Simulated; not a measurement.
# O6Cs4C2, r2SCAN: a self-consistent calculation at fixed positions

Program: an electronic-structure code (development build), plane waves with its own PAW datasets. The cell is a known structure type with other elements put in, at an estimated volume, with no exact symmetry. It was generated, and needn't be a real material.

## Input

Lengths are in Å, energies in eV and positions fractional. Keys for the starting density, mixing and convergence are left out.

```yaml
crystal:
  lattice:
    - [6.17082344, -0.001286, -0.04043452]
    - [3.08653583, -5.42866191, 0.02350813]
    - [0.95321163, 0.06124317, -7.69953612]
  atoms:
    - { symbol: O, position: [0.21357, 0.601772, 0.23039] }
    - { symbol: O, position: [0.800338, 0.424763, 0.742151] }
    - { symbol: Cs, position: [0.331818, 0.335549, 0.754389] }
    - { symbol: Cs, position: [0.663645, 0.684187, 0.23603] }
    - { symbol: O, position: [0.574346, 0.220443, 0.281064] }
    - { symbol: O, position: [0.212141, 0.21226, 0.206873] }
    - { symbol: O, position: [0.413778, 0.791333, 0.709301] }
    - { symbol: O, position: [0.780354, 0.785444, 0.798458] }
    - { symbol: Cs, position: [0.009624, 0.977128, 0.522359] }
    - { symbol: Cs, position: [0.977252, 0.024694, 0.012538] }
    - { symbol: C, position: [0.359604, 0.311872, 0.245179] }
    - { symbol: C, position: [0.662451, 0.668203, 0.75532] }
kpoints:
  mp_grid: { grid: [4, 4, 3], shift: [0.0, 0.0, 0.5] }
magnetization:
  spin_polarized: false
scf:
  occupations: { method: fermi_dirac }
  lower_state_search: "off"
hamiltonian:
  pseudopotentials: { kind: paw }
  xc: r2scan
basis:
  ecutwfc: 500
```

## Result

- Free energy: -26663.2787 eV per cell, -2221.9399 eV per atom (its zero depends on the PAW datasets)
- Energy extrapolated to zero smearing: -26663.2787 eV per cell
- Valence electrons: 80
- k-points at the start of the run: 26
- Spin: not polarised

Electrons near each atom are the smooth valence density's integral over a sphere (radii in Å: O 0.95, Cs 1.40, C 1.06). The spheres may overlap, only waves up to 11 Å⁻¹ are summed, and the values aren't ionic charges.

| Atom | Electrons |
|---|---|
| O 1 | 5.63 |
| O 2 | 5.89 |
| Cs 3 | 6.69 |
| Cs 4 | 6.69 |
| O 5 | 6.03 |
| O 6 | 5.78 |
| O 7 | 5.77 |
| O 8 | 5.87 |
| Cs 9 | 6.72 |
| Cs 10 | 6.72 |
| C 11 | 5.12 |
| C 12 | 5.17 |

Long-wave Fourier components of the smooth valence density, as its integral over the cell times exp(-iG·r), in electrons:

| h k l | d, Å | Re | Im |
|---|---|---|---|
| 0 0 1 | 7.692 | 2.30 | 0.37 |
| 0 1 0 | 5.428 | -0.64 | 0.98 |
| 1 1 0 | 5.336 | -1.14 | 0.04 |
| 1 0 0 | 5.325 | -1.88 | 0.09 |
| 1 0 1 | 4.648 | -8.30 | 2.07 |
| 1 1 1 | 4.617 | 8.16 | -0.25 |
| 0 1 -1 | 4.469 | 9.94 | -0.14 |
| 0 1 1 | 4.402 | -10.9 | -1.54 |
| 1 1 -1 | 4.184 | -15.5 | 1.19 |
| 1 0 -1 | 4.151 | 13.4 | -0.33 |
| 0 0 2 | 3.846 | -33.4 | -4.52 |
| 1 0 2 | 3.313 | 9.04 | -0.82 |
| 1 1 2 | 3.288 | 9.04 | -1.79 |
| 0 1 -2 | 3.162 | 15.4 | -0.07 |

This state isn't known to be the ground state.
